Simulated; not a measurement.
# SnCl2, PBE: a self-consistent calculation at fixed positions

Program: an electronic-structure code (development build), plane waves with its own PAW datasets. The cell is a crystal's, with a point defect. It was generated, and needn't be a real material.

## Input

Lengths are in Å, energies in eV and positions fractional. Keys for the starting density, mixing and convergence are left out.

```yaml
crystal:
  lattice:
    - [3.87763, 0.000644, 0.018613]
    - [-1.938257, 3.268458, -0.030662]
    - [-1.908316, 1.049108, 6.188168]
  atoms:
    - { symbol: Sn, position: [0.907852, 0.963733, 0.943841] }
    - { symbol: Cl, position: [0.589934, 0.411917, 0.761399] }
    - { symbol: Cl, position: [0.356034, 0.476941, 0.251326] }
kpoints:
  mp_grid: { grid: [6, 6, 3], shift: [0.0, 0.5, 0.5] }
magnetization:
  spin_polarized: false
scf:
  occupations: { method: fermi_dirac }
hamiltonian:
  pseudopotentials: { kind: paw }
  xc: pbe
basis:
  ecutwfc: 420
```

## Result

- Free energy: -8184.2723 eV per cell, -2728.0908 eV per atom (its zero depends on the PAW datasets)
- Energy extrapolated to zero smearing: -8184.2723 eV per cell
- Valence electrons: 28
- k-points at the start of the run: 54
- Spin: not polarised

Electrons near each atom are the smooth valence density's integral over a sphere (radii in Å: Sn 1.40, Cl 1.28). The spheres may overlap, only waves up to 11 Å⁻¹ are summed, and the values aren't ionic charges.

| Atom | Electrons |
|---|---|
| Sn 1 | 12.30 |
| Cl 2 | 6.42 |
| Cl 3 | 6.17 |

Long-wave Fourier components of the smooth valence density, as the integral over the cell of the density times exp(-iG·r), in electrons:

| h k l | d, Å | Re | Im |
|---|---|---|---|
| 0 0 1 | 6.204 | 11.5 | 3.90 |
| 1 0 0 | 3.284 | 1.56 | 3.75 |
| 1 -1 -1 | 3.274 | 2.58 | 0.83 |
| 0 1 0 | 3.227 | 1.26 | -0.66 |
| 1 -1 0 | 3.154 | 12.3 | 2.09 |
| 1 0 -1 | 3.138 | 13.0 | 2.84 |
| 0 0 2 | 3.102 | -0.94 | 6.05 |
| 0 1 1 | 3.071 | 8.09 | 4.85 |
| 1 0 1 | 2.713 | 0.28 | 5.41 |
| 1 -1 -2 | 2.691 | 3.11 | -2.17 |
| 0 1 -1 | 2.691 | 5.98 | -1.48 |
| 1 -1 1 | 2.502 | 9.51 | 3.57 |
| 1 0 -2 | 2.482 | 10.7 | 0.05 |
| 0 1 2 | 2.440 | 8.69 | 6.68 |

This state isn't known to be the ground state.
